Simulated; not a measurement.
# Ag3Cd, a composed functional: a self-consistent calculation at fixed positions

Program: an electronic-structure code (development build), plane waves with its own PAW datasets. The cell is a known structure type with other elements put in, at an estimated volume. It was generated, and needn't be a real material.

## Input

Lengths are in Å, energies in eV and positions fractional. Keys for the starting density, mixing and convergence are left out.

```yaml
crystal:
  lattice:
    - [4.243826, 0.0, 0.0]
    - [0.0, 4.243826, 0.0]
    - [0.0, 0.0, 4.243826]
  atoms:
    - { symbol: Ag, position: [0.0, 0.5, 0.5] }
    - { symbol: Ag, position: [0.5, 0.0, 0.5] }
    - { symbol: Ag, position: [0.5, 0.5, 0.0] }
    - { symbol: Cd, position: [0.0, 0.0, 0.0] }
kpoints:
  mp_grid: { grid: [3, 3, 3], shift: [0, 0, 0] }
magnetization:
  spin_polarized: false
scf:
  occupations: { method: fermi_dirac }
hamiltonian:
  pseudopotentials: { kind: paw }
  xc:
    exchange: pbe
    correlation: pbe
    exx: { coeff: 0.17, omega: 0.144 }
basis:
  ecutwfc: 420
```

## Result

The hybrid ran on the mesh above. Its free energy and density were then corrected to a 4×4×4 mesh, by adding the change that a PBE run showed between the two meshes.

- Free energy: -31035.4877 eV per cell, -7758.8719 eV per atom (its zero depends on the PAW datasets)
- Valence electrons: 77
- k-points at the start of the run: 4
- Spin: not polarised

Electrons near each atom are the smooth valence density's integral over a sphere (radii in Å: Ag 1.40, Cd 1.40). The spheres may overlap, only waves up to 11 Å⁻¹ are summed, and the values aren't ionic charges.

| Atom | Electrons |
|---|---|
| Ag 1 | 18.03 |
| Ag 2 | 18.03 |
| Ag 3 | 18.03 |
| Cd 4 | 18.72 |

Long-wave Fourier components of the smooth valence density, as its integral over the cell times exp(-iG·r), in electrons:

| h k l | d, Å | Re | Im |
|---|---|---|---|
| 0 0 1 | 4.244 | 0.78 | 0.00 |
| 0 1 0 | 4.244 | 0.78 | 0.00 |
| 1 0 0 | 4.244 | 0.78 | 0.00 |
| 0 1 1 | 3.001 | 0.82 | 0.00 |
| 0 1 -1 | 3.001 | 0.82 | 0.00 |
| 1 0 1 | 3.001 | 0.82 | 0.00 |
| 1 0 -1 | 3.001 | 0.82 | 0.00 |
| 1 1 0 | 3.001 | 0.82 | 0.00 |
| 1 -1 0 | 3.001 | 0.82 | 0.00 |
| 1 1 1 | 2.450 | 43.3 | 0.00 |
| 1 1 -1 | 2.450 | 43.3 | 0.00 |
| 1 -1 1 | 2.450 | 43.3 | 0.00 |
| 1 -1 -1 | 2.450 | 43.3 | 0.00 |
| 0 0 2 | 2.122 | 37.1 | 0.00 |

This state isn't known to be the ground state.
